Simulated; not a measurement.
# La2Co2O6, r2SCAN: a self-consistent calculation at fixed positions

Program: an electronic-structure code (development build), plane waves with its own PAW datasets. The cell matches entry 4124852 of the Crystallography Open Database, at 1.008 times its volume per atom.

## Input

Lengths are in Å, energies in eV and positions fractional. Keys for the starting density, mixing and convergence are left out.

```yaml
crystal:
  lattice:
    - [3.82985425, 3.82985425, 0.0]
    - [0.0, 3.82985425, 3.82985425]
    - [3.82985425, 0.0, 3.82985425]
  atoms:
    - { symbol: La, position: [0.0, 0.0, 0.0] }
    - { symbol: La, position: [0.5, 0.5, 0.5] }
    - { symbol: Co, position: [0.25, 0.25, 0.25], spin: 3.0 }
    - { symbol: Co, position: [0.75, 0.75, 0.75], spin: -3.0 }
    - { symbol: O, position: [0.0, 0.5, 0.5] }
    - { symbol: O, position: [0.5, 0.0, 0.0] }
    - { symbol: O, position: [0.0, 0.5, 0.0] }
    - { symbol: O, position: [0.5, 0.0, 0.5] }
    - { symbol: O, position: [0.0, 0.0, 0.5] }
    - { symbol: O, position: [0.5, 0.5, 0.0] }
kpoints:
  mp_grid: { grid: [4, 4, 4], shift: [0.0, 0.0, 0.0] }
magnetization:
  spin_polarized: true
scf:
  occupations: { method: fermi_dirac, width: 0.0232 }
hamiltonian:
  pseudopotentials: { kind: paw }
  xc: r2scan
basis:
  ecutwfc: 500
```

## Result

- Free energy: -26213.7223 eV per cell, -2621.3722 eV per atom (its zero depends on the PAW datasets)
- Energy extrapolated to zero smearing: -26213.7223 eV per cell
- Valence electrons: 92
- k-points at the start of the run: 36 (the crystal's symmetry wasn't imposed)
- Spin: collinear, with every site's spin moment under 0.01 μB

Electrons near each atom are the smooth valence density's integral over a sphere (radii in Å: La 1.40, Co 1.39, O 0.95). The spheres may overlap, only waves up to 11 Å⁻¹ are summed, and the values aren't ionic charges.

| Atom | Electrons |
|---|---|
| La 1 | 8.11 |
| La 2 | 8.11 |
| Co 3 | 17.74 |
| Co 4 | 17.74 |
| O 5 | 5.75 |
| O 6 | 5.75 |
| O 7 | 5.75 |
| O 8 | 5.75 |
| O 9 | 5.75 |
| O 10 | 5.75 |

Long-wave Fourier components of the smooth valence density, as its integral over the cell times exp(-iG·r), in electrons:

| h k l | d, Å | Re | Im |
|---|---|---|---|
| 1 0 1 | 3.830 | -26.4 | 0.00 |
| 1 1 0 | 3.830 | -26.4 | 0.00 |
| 0 1 1 | 3.830 | -26.4 | 0.00 |
| 0 1 -1 | 2.708 | 21.6 | 0.00 |
| 1 0 -1 | 2.708 | 21.7 | 0.00 |
| 1 1 2 | 2.708 | 21.7 | 0.00 |
| 1 2 1 | 2.708 | 21.6 | 0.00 |
| 1 -1 0 | 2.708 | 21.6 | 0.00 |
| 2 1 1 | 2.708 | 21.7 | 0.00 |
| 0 2 0 | 2.211 | 4.14 | 0.00 |
| 2 0 0 | 2.211 | 4.13 | 0.00 |
| 2 2 2 | 2.211 | 4.13 | 0.00 |
| 0 0 2 | 2.211 | 4.13 | 0.00 |
| 2 0 2 | 1.915 | 37.7 | 0.00 |

This state isn't known to be the ground state.
